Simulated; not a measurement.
# Rh2YCa2, a composed functional: a self-consistent calculation at fixed positions

Program: an electronic-structure code (development build), plane waves with its own PAW datasets. The cell is a known structure type with other elements put in, at an estimated volume. It was generated, and needn't be a real material.

## Input

Lengths are in Å, energies in eV and positions fractional. Keys for the starting density, mixing and convergence are left out.

```yaml
crystal:
  lattice:
    - [0.0, 4.377713, 0.0]
    - [4.377713, 0.0, 0.0]
    - [2.188857, 2.188857, -5.386448]
  atoms:
    - { symbol: Rh, position: [0.75, 0.25, 0.5] }
    - { symbol: Rh, position: [0.25, 0.75, 0.5] }
    - { symbol: "Y", position: [0.0, 0.0, 0.0] }
    - { symbol: Ca, position: [0.375, 0.375, 0.25] }
    - { symbol: Ca, position: [0.625, 0.625, 0.75] }
kpoints:
  mp_grid: { grid: [3, 3, 2], shift: [0, 0, 0] }
magnetization:
  spin_polarized: false
scf:
  occupations: { method: methfessel_paxton, width: 0.0353 }
hamiltonian:
  pseudopotentials: { kind: paw }
  xc:
    exchange: hjs_pbesol
    correlation: pbesol
    exx: { coeff: 0.24, omega: 0.155 }
basis:
  ecutwfc: 420
```

## Result

The hybrid ran on the mesh above. Its free energy and density were then corrected to a 5×5×4 mesh, by adding the change that a PBEsol run showed between the two meshes.

- Free energy: -20127.6578 eV per cell, -4025.5316 eV per atom (its zero depends on the PAW datasets)
- Valence electrons: 65
- k-points at the start of the run: 8
- Spin: not polarised

Electrons near each atom are the smooth valence density's integral over a sphere (radii in Å: Rh 1.40, Y 1.40, Ca 1.40). The spheres may overlap, only waves up to 11 Å⁻¹ are summed, and the values aren't ionic charges.

| Atom | Electrons |
|---|---|
| Rh 1 | 16.35 |
| Rh 2 | 16.35 |
| Y 3 | 8.71 |
| Ca 4 | 9.00 |
| Ca 5 | 9.00 |

Long-wave Fourier components of the smooth valence density, as its integral over the cell times exp(-iG·r), in electrons:

| h k l | d, Å | Re | Im |
|---|---|---|---|
| 0 0 1 | 5.386 | -21.2 | 0.00 |
| 0 1 0 | 4.056 | -2.94 | 0.00 |
| 0 1 1 | 4.056 | -2.94 | 0.00 |
| 1 0 0 | 4.056 | -2.94 | 0.00 |
| 1 0 1 | 4.056 | -2.94 | 0.00 |
| 1 1 1 | 3.095 | -5.40 | 0.00 |
| 1 -1 0 | 3.095 | -5.38 | 0.00 |
| 0 1 2 | 2.776 | 12.2 | 0.00 |
| 1 0 2 | 2.776 | 12.2 | 0.00 |
| 0 1 -1 | 2.776 | 12.2 | 0.00 |
| 1 0 -1 | 2.776 | 12.2 | 0.00 |
| 0 0 2 | 2.693 | 13.7 | 0.00 |
| 1 1 0 | 2.684 | 23.8 | 0.00 |
| 1 1 2 | 2.684 | 23.8 | 0.00 |

This state isn't known to be the ground state.
